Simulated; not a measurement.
# Sn2Tm2Cu2, r2SCAN: a self-consistent calculation at fixed positions

Program: an electronic-structure code (development build), plane waves with its own PAW datasets. The cell is a known structure type with other elements put in, at an estimated volume. It was generated, and needn't be a real material.

## Input

Lengths are in Å, energies in eV and positions fractional. Keys for the starting density, mixing and convergence are left out.

```yaml
crystal:
  lattice:
    - [4.420048, 0.0, 0.0]
    - [-2.210024, 3.827875, 0.0]
    - [0.0, 0.0, 7.668259]
  atoms:
    - { symbol: Sn, position: [0.3333, 0.6667, 0.75] }
    - { symbol: Sn, position: [0.6666, 0.3333, 0.25] }
    - { symbol: Tm, position: [0.0, 0.0, 0.0] }
    - { symbol: Tm, position: [0.0, 0.0, 0.5] }
    - { symbol: Cu, position: [0.3333, 0.6667, 0.25] }
    - { symbol: Cu, position: [0.6666, 0.3333, 0.75] }
kpoints:
  mp_grid: { grid: [5, 5, 3], shift: [0.0, 0.0, 0.5] }
magnetization:
  spin_polarized: false
scf:
  occupations: { method: fermi_dirac, width: 0.1383 }
  lower_state_search: "off"
hamiltonian:
  pseudopotentials: { kind: paw }
  xc: r2scan
basis:
  ecutwfc: 500
```

## Result

- Free energy: -51187.1827 eV per cell, -8531.1971 eV per atom (its zero depends on the PAW datasets)
- Energy extrapolated to zero smearing: -51186.6355 eV per cell
- Valence electrons: 112
- k-points at the start of the run: 18
- Spin: not polarised

Electrons near each atom are the smooth valence density's integral over a sphere (radii in Å: Sn 1.40, Tm 1.40, Cu 1.40). The spheres may overlap, only waves up to 11 Å⁻¹ are summed, and the values aren't ionic charges.

| Atom | Electrons |
|---|---|
| Sn 1 | 12.59 |
| Sn 2 | 12.59 |
| Tm 3 | 20.90 |
| Tm 4 | 20.90 |
| Cu 5 | 18.70 |
| Cu 6 | 18.70 |

Long-wave Fourier components of the smooth valence density, as its integral over the cell times exp(-iG·r), in electrons:

| h k l | d, Å | Re | Im |
|---|---|---|---|
| 0 0 2 | 3.834 | -16.2 | 0.00 |
| 0 1 0 | 3.828 | 9.65 | 0.00 |
| 1 0 0 | 3.828 | 9.63 | -0.01 |
| 1 -1 0 | 3.828 | 9.63 | -0.01 |
| 0 1 1 | 3.425 | 10.9 | 0.00 |
| 0 1 -1 | 3.425 | -10.9 | 0.00 |
| 1 0 1 | 3.425 | -10.9 | 0.00 |
| 1 0 -1 | 3.425 | 10.9 | 0.00 |
| 1 -1 1 | 3.425 | 10.9 | 0.00 |
| 1 -1 -1 | 3.425 | -10.9 | 0.00 |
| 0 1 2 | 2.709 | 50.9 | 0.00 |
| 0 1 -2 | 2.709 | 50.9 | 0.00 |
| 1 0 2 | 2.709 | 50.9 | 0.01 |
| 1 0 -2 | 2.709 | 50.9 | 0.01 |

This state isn't known to be the ground state.
